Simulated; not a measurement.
# ReAgAuCl6, PBE: a self-consistent calculation at fixed positions

Program: an electronic-structure code (development build), plane waves with its own PAW datasets. The cell is a crystal's, with a point defect. It was generated, and needn't be a real material.

## Input

Lengths are in Å, energies in eV and positions fractional. Keys for the starting density, mixing and convergence are left out.

```yaml
crystal:
  lattice:
    - [6.649775, -0.247278, 0.127082]
    - [-3.539037, 5.759008, 0.045575]
    - [-3.28845, 2.108995, 5.599045]
  atoms:
    - { symbol: Re, position: [0.495421, 0.503135, 0.497833] }
    - { symbol: Ag, position: [0.767145, 0.231242, 0.301337] }
    - { symbol: Au, position: [0.235694, 0.760971, 0.709509] }
    - { symbol: Cl, position: [0.373984, 0.265966, 0.254991] }
    - { symbol: Cl, position: [0.732366, 0.839852, 0.259826] }
    - { symbol: Cl, position: [0.155019, 0.632003, 0.255699] }
    - { symbol: Cl, position: [0.62154, 0.726964, 0.751804] }
    - { symbol: Cl, position: [0.272067, 0.151138, 0.747426] }
    - { symbol: Cl, position: [0.839599, 0.37791, 0.734289] }
kpoints:
  mp_grid: { grid: [4, 4, 3], shift: [0.5, 0.5, 0.5] }
magnetization:
  spin_polarized: false
scf:
  occupations: { method: fermi_dirac }
  lower_state_search: "off"
hamiltonian:
  pseudopotentials: { kind: paw }
  xc: pbe
basis:
  ecutwfc: 420
```

## Result

- Free energy: -38087.8820 eV per cell, -4231.9869 eV per atom (its zero depends on the PAW datasets)
- Energy extrapolated to zero smearing: -38087.7531 eV per cell
- Valence electrons: 95
- k-points at the start of the run: 24
- Spin: not polarised

Electrons near each atom are the smooth valence density's integral over a sphere (radii in Å: Re 1.40, Ag 1.40, Au 1.40, Cl 1.28). The spheres may overlap, only waves up to 11 Å⁻¹ are summed, and the values aren't ionic charges.

| Atom | Electrons |
|---|---|
| Re 1 | 13.72 |
| Ag 2 | 17.87 |
| Au 3 | 17.66 |
| Cl 4 | 6.20 |
| Cl 5 | 6.31 |
| Cl 6 | 6.24 |
| Cl 7 | 6.20 |
| Cl 8 | 6.29 |
| Cl 9 | 6.24 |

Long-wave Fourier components of the smooth valence density, as its integral over the cell times exp(-iG·r), in electrons:

| h k l | d, Å | Re | Im |
|---|---|---|---|
| 0 0 1 | 5.620 | -23.0 | -0.21 |
| 1 -1 -1 | 5.553 | -11.2 | -0.49 |
| 1 0 0 | 5.340 | -12.0 | -0.06 |
| 0 1 0 | 5.268 | -11.9 | 0.35 |
| 1 -1 0 | 4.874 | -13.5 | 0.75 |
| 0 1 1 | 4.766 | -13.3 | 0.35 |
| 1 0 -1 | 4.514 | -13.7 | -0.64 |
| 1 0 1 | 3.442 | 29.3 | -1.57 |
| 1 -1 -2 | 3.408 | 29.7 | 1.00 |
| 1 -2 -1 | 3.374 | 25.4 | -0.35 |
| 2 -1 -1 | 3.316 | 24.0 | 0.26 |
| 0 1 -1 | 3.308 | 28.9 | 1.73 |
| 1 1 0 | 3.161 | 24.4 | 0.22 |
| 1 -1 1 | 2.948 | 4.90 | -0.36 |

This state isn't known to be the ground state.
